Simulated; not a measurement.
# CaMg2As2, a composed functional: a self-consistent calculation at fixed positions

Program: an electronic-structure code (development build), plane waves with its own PAW datasets. The cell is strained, with displaced atoms. It was generated, and needn't be a real material.

## Input

Lengths are in Å, energies in eV and positions fractional. Keys for the starting density, mixing and convergence are left out.

```yaml
crystal:
  lattice:
    - [2.233564, 3.86867, 0.052456]
    - [-2.121304, 3.803857, 0.095504]
    - [-0.070722, 0.140341, 7.14054]
  atoms:
    - { symbol: Ca, position: [0.984873, 0.001573, 0.98807] }
    - { symbol: Mg, position: [0.332631, 0.332138, 0.646155] }
    - { symbol: Mg, position: [0.673029, 0.669369, 0.369855] }
    - { symbol: As, position: [0.318071, 0.347688, 0.25742] }
    - { symbol: As, position: [0.662925, 0.675865, 0.7457] }
kpoints:
  mp_grid: { grid: [3, 3, 2], shift: [0, 0, 0] }
magnetization:
  spin_polarized: false
scf:
  occupations: { method: fermi_dirac }
hamiltonian:
  pseudopotentials: { kind: paw }
  xc:
    exchange: pbe
    correlation: pbe
    exx: [{ coeff: 0.161, omega: 0.676 }, { coeff: 0.138 }]
basis:
  ecutwfc: 420
```

## Result

The hybrid ran on the mesh above. Its free energy and density were then corrected to a 5×5×3 mesh, by adding the change that a PBE run showed between the two meshes.

- Free energy: -15384.1805 eV per cell, -3076.8361 eV per atom (its zero depends on the PAW datasets)
- Valence electrons: 60
- k-points at the start of the run: 10
- Spin: not polarised

Electrons near each atom are the smooth valence density's integral over a sphere (radii in Å: Ca 1.40, Mg 1.40, As 1.40). The spheres may overlap, only waves up to 11 Å⁻¹ are summed, and the values aren't ionic charges.

| Atom | Electrons |
|---|---|
| Ca 1 | 8.37 |
| Mg 2 | 9.02 |
| Mg 3 | 9.00 |
| As 4 | 14.19 |
| As 5 | 14.26 |

Long-wave Fourier components of the smooth valence density, as the integral over the cell of the density times exp(-iG·r), in electrons:

| h k l | d, Å | Re | Im |
|---|---|---|---|
| 0 0 1 | 7.135 | -4.20 | 1.21 |
| 1 0 0 | 3.835 | -11.8 | 0.11 |
| 1 1 0 | 3.833 | -13.7 | 0.92 |
| 0 1 0 | 3.737 | -12.9 | 0.87 |
| 0 0 2 | 3.568 | -18.7 | 1.66 |
| 1 1 1 | 3.433 | 20.9 | 0.84 |
| 1 0 1 | 3.380 | 1.63 | -0.90 |
| 1 0 -1 | 3.376 | 20.4 | 1.34 |
| 0 1 1 | 3.362 | 2.41 | 1.13 |
| 1 1 -1 | 3.322 | 2.55 | 0.56 |
| 0 1 -1 | 3.261 | 19.5 | -1.93 |
| 1 1 2 | 2.664 | 25.6 | -0.61 |
| 0 1 2 | 2.630 | 5.08 | 0.80 |
| 1 0 2 | 2.614 | 4.11 | 2.83 |

This state isn't known to be the ground state.
